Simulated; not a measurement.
# Pb3La, a composed functional: a self-consistent calculation at fixed positions

Program: an electronic-structure code (development build), plane waves with its own PAW datasets. The cell is a known structure type with other elements put in, then strained and with its atoms displaced. It was generated, and needn't be a real material.

## Input

Lengths are in Å, energies in eV and positions fractional. Keys for the starting density, mixing and convergence are left out.

```yaml
crystal:
  lattice:
    - [4.865172, -0.04719, 0.064167]
    - [-0.04719, 4.878938, -0.171835]
    - [0.064167, -0.171835, 4.939383]
  atoms:
    - { symbol: Pb, position: [0.961557, 0.552092, 0.506802] }
    - { symbol: Pb, position: [0.533307, 0.00871, 0.454865] }
    - { symbol: Pb, position: [0.488696, 0.510346, 0.017961] }
    - { symbol: La, position: [0.044246, 0.998874, 0.020322] }
kpoints:
  mp_grid: { grid: [4, 4, 4], shift: [0.0, 0.5, 0.0] }
magnetization:
  spin_polarized: false
scf:
  occupations: { method: gaussian, width: 0.187 }
  lower_state_search: "off"
hamiltonian:
  pseudopotentials: { kind: paw }
  xc:
    exchange: { pbe: { weight: 1.0, kappa: 0.516, mu: 0.252 } }
    correlation: { pbe: { weight: 1.0, beta: 0.0636 } }
basis:
  ecutwfc: 420
```

## Result

- Free energy: -42101.4202 eV per cell, -10525.3550 eV per atom (its zero depends on the PAW datasets)
- Energy extrapolated to zero smearing: -42101.3956 eV per cell
- Valence electrons: 53
- k-points at the start of the run: 32
- Spin: not polarised

Electrons near each atom are the smooth valence density's integral over a sphere (radii in Å: Pb 1.40, La 1.40). The spheres may overlap, only waves up to 11 Å⁻¹ are summed, and the values aren't ionic charges.

| Atom | Electrons |
|---|---|
| Pb 1 | 12.09 |
| Pb 2 | 12.12 |
| Pb 3 | 12.10 |
| La 4 | 8.27 |

Long-wave Fourier components of the smooth valence density, as its integral over the cell times exp(-iG·r), in electrons:

| h k l | d, Å | Re | Im |
|---|---|---|---|
| 0 0 1 | 4.929 | -3.26 | -4.71 |
| 0 1 0 | 4.869 | -3.01 | 3.62 |
| 1 0 0 | 4.863 | -3.92 | 2.06 |
| 0 1 -1 | 3.591 | -3.56 | 0.78 |
| 1 0 1 | 3.506 | -3.91 | -2.71 |
| 1 -1 0 | 3.473 | -2.52 | -3.57 |
| 1 0 -1 | 3.419 | -4.26 | -8.64 |
| 1 1 0 | 3.410 | -3.54 | 1.72 |
| 0 1 1 | 3.350 | -3.94 | -4.00 |
| 1 -1 1 | 2.934 | 24.3 | 3.22 |
| 1 1 -1 | 2.846 | 23.6 | -3.64 |
| 1 1 1 | 2.765 | 23.5 | -2.80 |
| 1 -1 -1 | 2.752 | 21.6 | 2.14 |
| 0 0 2 | 2.465 | 19.1 | 0.62 |

This state isn't known to be the ground state.
